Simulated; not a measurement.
# Cs2FeF6Na, r2SCAN: a self-consistent calculation at fixed positions

Program: an electronic-structure code (development build), plane waves with its own PAW datasets. The cell is strained, with displaced atoms. It was generated, and needn't be a real material.

## Input

Lengths are in Å, energies in eV and positions fractional. Keys for the starting density, mixing and convergence are left out.

```yaml
crystal:
  lattice:
    - [0.037121, 4.172353, 4.242418]
    - [4.29968, -0.044227, 4.323767]
    - [4.249097, 4.203119, 0.006355]
  atoms:
    - { symbol: Cs, position: [0.226121, 0.243552, 0.256568] }
    - { symbol: Cs, position: [0.75849, 0.738719, 0.759805] }
    - { symbol: Fe, position: [0.996466, 0.992903, 0.028795] }
    - { symbol: F, position: [0.823615, 0.192262, 0.239078] }
    - { symbol: F, position: [0.206646, 0.835857, 0.194407] }
    - { symbol: F, position: [0.214609, 0.767986, 0.819514] }
    - { symbol: F, position: [0.794527, 0.234219, 0.732779] }
    - { symbol: F, position: [0.206037, 0.19735, 0.825911] }
    - { symbol: F, position: [0.786536, 0.823748, 0.212836] }
    - { symbol: Na, position: [0.509701, 0.497224, 0.486286] }
kpoints:
  mp_grid: { grid: [4, 4, 4], shift: [0.0, 0.5, 0.5] }
magnetization:
  spin_polarized: false
scf:
  occupations: { method: fermi_dirac, width: 0.1186 }
  lower_state_search: "off"
hamiltonian:
  pseudopotentials: { kind: paw }
  xc: r2scan
basis:
  ecutwfc: 500
```

## Result

- Free energy: -22212.0455 eV per cell, -2221.2046 eV per atom (its zero depends on the PAW datasets)
- Energy extrapolated to zero smearing: -22211.8956 eV per cell
- Valence electrons: 85
- k-points at the start of the run: 32
- Spin: not polarised

Electrons near each atom are the smooth valence density's integral over a sphere (radii in Å: Cs 1.40, Fe 1.40, F 0.96, Na 1.40). The spheres may overlap, only waves up to 11 Å⁻¹ are summed, and the values aren't ionic charges.

| Atom | Electrons |
|---|---|
| Cs 1 | 6.76 |
| Cs 2 | 6.73 |
| Fe 3 | 19.21 |
| F 4 | 6.83 |
| F 5 | 6.93 |
| F 6 | 6.77 |
| F 7 | 6.73 |
| F 8 | 6.81 |
| F 9 | 6.89 |
| Na 10 | 8.24 |

Long-wave Fourier components of the smooth valence density, as the integral over the cell of the density times exp(-iG·r), in electrons:

| h k l | d, Å | Re | Im |
|---|---|---|---|
| 0 1 0 | 4.973 | 17.8 | -0.54 |
| 1 1 1 | 4.904 | 11.4 | -2.78 |
| 0 0 1 | 4.895 | 15.0 | -3.74 |
| 1 0 0 | 4.848 | 18.2 | 0.38 |
| 1 1 0 | 4.279 | 25.3 | -2.80 |
| 0 1 1 | 4.255 | 23.8 | -2.60 |
| 1 0 1 | 4.209 | 23.4 | -9.42 |
| 1 2 1 | 3.049 | 16.0 | 0.49 |
| 0 1 -1 | 3.027 | 17.1 | 10.0 |
| 1 -1 0 | 2.997 | 16.7 | 0.40 |
| 1 1 2 | 2.988 | 13.7 | -4.45 |
| 1 0 -1 | 2.987 | 15.9 | -2.56 |
| 2 1 1 | 2.975 | 14.2 | -2.49 |
| 1 2 0 | 2.603 | -0.43 | 0.88 |

This state isn't known to be the ground state. Spin polarisation was switched off, and a magnetic state may lie much lower.
